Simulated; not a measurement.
# H8TmNaGa2, PBE: a self-consistent calculation at fixed positions

Program: an electronic-structure code (development build), plane waves with its own PAW datasets. The cell is a crystal's, with a point defect. It was generated, and needn't be a real material.

## Input

Lengths are in Å, energies in eV and positions fractional. Keys for the starting density, mixing and convergence are left out.

```yaml
crystal:
  lattice:
    - [3.324597, 3.167888, -0.019561]
    - [3.521795, -3.382385, 0.086577]
    - [-0.067224, 0.115805, -7.50909]
  atoms:
    - { symbol: H, position: [0.178491, 0.194107, 0.755842] }
    - { symbol: H, position: [0.824713, 0.797694, 0.25743] }
    - { symbol: H, position: [0.18922, 0.174566, 0.252476] }
    - { symbol: H, position: [0.803429, 0.816315, 0.74698] }
    - { symbol: H, position: [0.68377, 0.311956, 0.569987] }
    - { symbol: H, position: [0.306593, 0.677134, 0.074075] }
    - { symbol: H, position: [0.308842, 0.689458, 0.428686] }
    - { symbol: H, position: [0.699988, 0.311249, 0.925607] }
    - { symbol: Tm, position: [0.347207, 0.658354, 0.754221] }
    - { symbol: Na, position: [0.642115, 0.355559, 0.248792] }
    - { symbol: Ga, position: [0.832373, 0.171314, 0.752827] }
    - { symbol: Ga, position: [0.163531, 0.820538, 0.255259] }
kpoints:
  mp_grid: { grid: [4, 4, 3], shift: [0.0, 0.0, 0.0] }
magnetization:
  spin_polarized: false
scf:
  occupations: { method: fermi_dirac }
  lower_state_search: "off"
hamiltonian:
  pseudopotentials: { kind: paw }
  xc: pbe
basis:
  ecutwfc: 420
```

## Result

- Free energy: -22091.2026 eV per cell, -1840.9335 eV per atom (its zero depends on the PAW datasets)
- Energy extrapolated to zero smearing: -22091.0413 eV per cell
- Valence electrons: 66
- k-points at the start of the run: 26
- Spin: not polarised

Electrons near each atom are the smooth valence density's integral over a sphere (radii in Å: H 0.66, Tm 1.40, Na 1.40, Ga 1.40). The spheres may overlap, only waves up to 11 Å⁻¹ are summed, and the values aren't ionic charges.

| Atom | Electrons |
|---|---|
| H 1 | 0.68 |
| H 2 | 0.69 |
| H 3 | 0.64 |
| H 4 | 0.65 |
| H 5 | 0.64 |
| H 6 | 0.68 |
| H 7 | 0.68 |
| H 8 | 0.68 |
| Tm 9 | 20.85 |
| Na 10 | 8.20 |
| Ga 11 | 12.45 |
| Ga 12 | 12.42 |

Long-wave Fourier components of the smooth valence density, as its integral over the cell times exp(-iG·r), in electrons:

| h k l | d, Å | Re | Im |
|---|---|---|---|
| 0 0 1 | 7.505 | 0.37 | 12.9 |
| 0 1 0 | 4.876 | -5.41 | 10.4 |
| 1 0 0 | 4.588 | -4.55 | -9.47 |
| 0 1 -1 | 4.156 | 0.65 | 4.80 |
| 0 1 1 | 4.024 | -1.48 | -5.12 |
| 1 0 1 | 3.932 | 0.87 | -6.01 |
| 1 0 -1 | 3.897 | -1.49 | 6.08 |
| 0 0 2 | 3.753 | -46.3 | 2.00 |
| 1 1 0 | 3.418 | 44.0 | 0.23 |
| 1 -1 0 | 3.269 | -17.1 | 8.75 |
| 1 1 -1 | 3.131 | -1.49 | -9.58 |
| 1 1 1 | 3.091 | 2.18 | 9.31 |
| 1 -1 1 | 3.032 | -36.2 | -3.53 |
| 0 1 -2 | 3.026 | 3.77 | -8.48 |

This state isn't known to be the ground state.
